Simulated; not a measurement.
# CH3, r2SCAN: a self-consistent calculation at fixed positions

Program: an electronic-structure code (development build), plane waves with its own PAW datasets. The system is an isolated atom, molecule or cluster in a periodic box.

## Input

Lengths are in Å, energies in eV and positions fractional. Keys for the starting density, mixing and convergence are left out.

```yaml
crystal:
  lattice:
    - [11.587462, 0.0, 0.0]
    - [0.0, 11.124712, 0.0]
    - [0.0, 0.0, 11.319272]
  atoms:
    - { symbol: C, position: [0.522032595, 0.533636362, 0.478951969], spin: 1.0 }
    - { symbol: H, position: [0.55963957, 0.553962651, 0.562291832] }
    - { symbol: H, position: [0.44036043, 0.552453614, 0.480171873] }
    - { symbol: H, position: [0.540114489, 0.446037349, 0.437708168] }
kpoints:
  mp_grid: { grid: [1, 1, 1], shift: [0.0, 0.0, 0.0] }
magnetization:
  spin_polarized: true
scf:
  occupations: { method: fermi_dirac }
hamiltonian:
  pseudopotentials: { kind: paw }
  xc: r2scan
basis:
  ecutwfc: 500
```

## Result

- Free energy: -297.9350 eV per cell, -74.4837 eV per atom (its zero depends on the PAW datasets)
- Energy extrapolated to zero smearing: -297.9350 eV per cell
- Valence electrons: 7
- k-points at the start of the run: 1
- Spin: collinear
- Total spin moment of the cell: about 1.0 μB

Electrons near each atom are the smooth valence density's integral over a sphere (radii in Å: C 1.06, H 0.66). The spheres may overlap, only waves up to 11 Å⁻¹ are summed, and the values aren't ionic charges. The spin moments are the program's own, from other spheres that don't overlap.

| Atom | Electrons | Spin moment, μB |
|---|---|---|
| C 1 | 4.35 | 0.14 |
| H 2 | 0.90 | -0.01 |
| H 3 | 1.05 | 0.00 |
| H 4 | 0.86 | -0.01 |

Long-wave Fourier components of the smooth valence density, as its integral over the cell times exp(-iG·r), in electrons:

| h k l | d, Å | Re | Im |
|---|---|---|---|
| 1 0 0 | 11.588 | -6.56 | 0.80 |
| 0 0 1 | 11.319 | -6.57 | -0.66 |
| 0 1 0 | 11.125 | -6.50 | 1.15 |
| 1 0 1 | 8.097 | 6.17 | -0.10 |
| 1 0 -1 | 8.097 | 6.17 | -1.36 |
| 1 1 0 | 8.025 | 6.05 | -1.81 |
| 1 -1 0 | 8.025 | 6.15 | 0.33 |
| 0 1 1 | 7.934 | 6.05 | -0.48 |
| 0 1 -1 | 7.934 | 6.16 | -1.70 |
| 1 1 1 | 6.547 | -5.64 | 1.05 |
| 1 1 -1 | 6.547 | -5.73 | 2.33 |
| 1 -1 1 | 6.547 | -5.83 | -0.87 |
| 1 -1 -1 | 6.547 | -5.73 | 0.19 |
| 2 0 0 | 5.794 | 5.41 | -1.39 |

This state isn't known to be the ground state.
